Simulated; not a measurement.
# Sb2Rb2Te2, r2SCAN: a self-consistent calculation at fixed positions

Program: an electronic-structure code (development build), plane waves with its own PAW datasets. The cell is a known structure type with other elements put in, at an estimated volume. It was generated, and needn't be a real material.

## Input

Lengths are in Å, energies in eV and positions fractional. Keys for the starting density, mixing and convergence are left out.

```yaml
crystal:
  lattice:
    - [5.031312, 0.0, 0.0]
    - [0.0, 5.031312, 0.0]
    - [0.0, 0.0, 8.998086]
  atoms:
    - { symbol: Sb, position: [0.0, 0.5, 0.178] }
    - { symbol: Sb, position: [0.5, 0.0, 0.822] }
    - { symbol: Rb, position: [0.0, 0.5, 0.646] }
    - { symbol: Rb, position: [0.5, 0.0, 0.354] }
    - { symbol: Te, position: [0.0, 0.0, 0.0] }
    - { symbol: Te, position: [0.5, 0.5, 0.0] }
kpoints:
  mp_grid: { grid: [4, 4, 2], shift: [0.5, 0.5, 0.0] }
magnetization:
  spin_polarized: false
scf:
  occupations: { method: fermi_dirac, width: 0.0422 }
  lower_state_search: "off"
hamiltonian:
  pseudopotentials: { kind: paw }
  xc: r2scan
basis:
  ecutwfc: 500
```

## Result

- Free energy: -33543.3554 eV per cell, -5590.5592 eV per atom (its zero depends on the PAW datasets)
- Energy extrapolated to zero smearing: -33543.3356 eV per cell
- Valence electrons: 80
- k-points at the start of the run: 6
- Spin: not polarised

Electrons near each atom are the smooth valence density's integral over a sphere (radii in Å: Sb 1.40, Rb 1.40, Te 1.40). The spheres may overlap, only waves up to 11 Å⁻¹ are summed, and the values aren't ionic charges.

| Atom | Electrons |
|---|---|
| Sb 1 | 13.04 |
| Sb 2 | 13.04 |
| Rb 3 | 7.46 |
| Rb 4 | 7.46 |
| Te 5 | 14.12 |
| Te 6 | 14.12 |

Long-wave Fourier components of the smooth valence density, as its integral over the cell times exp(-iG·r), in electrons:

| h k l | d, Å | Re | Im |
|---|---|---|---|
| 0 0 1 | 8.998 | 32.4 | 0.00 |
| 0 0 2 | 4.499 | 7.00 | 0.00 |
| 0 1 1 | 4.391 | 0.00 | 11.1 |
| 0 1 -1 | 4.391 | 0.00 | -11.1 |
| 1 0 1 | 4.391 | 0.00 | -11.1 |
| 1 0 -1 | 4.391 | 0.00 | 11.1 |
| 1 1 0 | 3.558 | -8.71 | 0.00 |
| 1 -1 0 | 3.558 | -8.71 | 0.00 |
| 0 1 2 | 3.354 | 0.00 | 24.2 |
| 0 1 -2 | 3.354 | 0.00 | -24.2 |
| 1 0 2 | 3.354 | 0.00 | -24.2 |
| 1 0 -2 | 3.354 | 0.00 | 24.2 |
| 1 1 1 | 3.308 | 17.7 | 0.00 |
| 1 1 -1 | 3.308 | 17.7 | 0.00 |

This state isn't known to be the ground state.
